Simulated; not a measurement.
# Pr2Si4Fe4, PBE: a self-consistent calculation at fixed positions

Program: an electronic-structure code (development build), plane waves with its own PAW datasets. The cell is strained, with displaced atoms. It was generated, and needn't be a real material.

## Input

Lengths are in Å, energies in eV and positions fractional. Keys for the starting density, mixing and convergence are left out.

```yaml
crystal:
  lattice:
    - [0.029565, 7.852119, -0.097435]
    - [3.938182, 0.014783, 0.041902]
    - [1.924243, 2.031157, -4.865398]
  atoms:
    - { symbol: Pr, position: [0.000483, 0.027716, 0.00477] }
    - { symbol: Pr, position: [0.50957, 0.02664, 0.999873] }
    - { symbol: Si, position: [0.190256, 0.379862, 0.267581] }
    - { symbol: Si, position: [0.676806, 0.378061, 0.275278] }
    - { symbol: Si, position: [0.316063, 0.637332, 0.730697] }
    - { symbol: Si, position: [0.815476, 0.660933, 0.721921] }
    - { symbol: Fe, position: [0.379116, 0.251677, 0.493868] }
    - { symbol: Fe, position: [0.86792, 0.248847, 0.519094] }
    - { symbol: Fe, position: [0.125702, 0.751141, 0.508261] }
    - { symbol: Fe, position: [0.615994, 0.734818, 0.511799] }
kpoints:
  mp_grid: { grid: [3, 5, 4], shift: [0.5, 0.0, 0.5] }
magnetization:
  spin_polarized: false
scf:
  occupations: { method: fermi_dirac }
  lower_state_search: "off"
hamiltonian:
  pseudopotentials: { kind: paw }
  xc: pbe
basis:
  ecutwfc: 420
```

## Result

- Free energy: -34339.7165 eV per cell, -3433.9717 eV per atom (its zero depends on the PAW datasets)
- Energy extrapolated to zero smearing: -34339.3437 eV per cell
- Valence electrons: 106
- k-points at the start of the run: 30
- Spin: not polarised

Electrons near each atom are the smooth valence density's integral over a sphere (radii in Å: Pr 1.40, Si 1.40, Fe 1.40). The spheres may overlap, only waves up to 11 Å⁻¹ are summed, and the values aren't ionic charges.

| Atom | Electrons |
|---|---|
| Pr 1 | 10.47 |
| Pr 2 | 10.51 |
| Si 3 | 3.88 |
| Si 4 | 4.01 |
| Si 5 | 4.03 |
| Si 6 | 4.08 |
| Fe 7 | 16.34 |
| Fe 8 | 16.26 |
| Fe 9 | 16.25 |
| Fe 10 | 16.35 |

Long-wave Fourier components of the smooth valence density, as its integral over the cell times exp(-iG·r), in electrons:

| h k l | d, Å | Re | Im |
|---|---|---|---|
| 1 0 0 | 7.217 | -1.64 | 0.60 |
| 1 0 1 | 5.060 | -0.52 | 1.49 |
| 0 0 1 | 4.860 | -39.0 | 2.64 |
| 0 1 0 | 3.677 | 8.44 | -2.13 |
| 2 0 1 | 3.672 | 9.63 | -1.22 |
| 0 1 1 | 3.622 | 10.1 | -2.35 |
| 2 0 0 | 3.608 | 10.4 | -0.90 |
| 1 -1 0 | 3.471 | 0.18 | -0.34 |
| 1 1 1 | 3.469 | -0.66 | 1.87 |
| 1 0 -1 | 3.450 | 2.86 | -0.79 |
| 1 1 0 | 3.111 | 2.26 | 0.07 |
| 1 -1 -1 | 3.047 | 1.47 | 2.56 |
| 2 1 1 | 2.791 | -30.8 | -2.96 |
| 2 -1 0 | 2.769 | -30.6 | 0.79 |

This state isn't known to be the ground state.
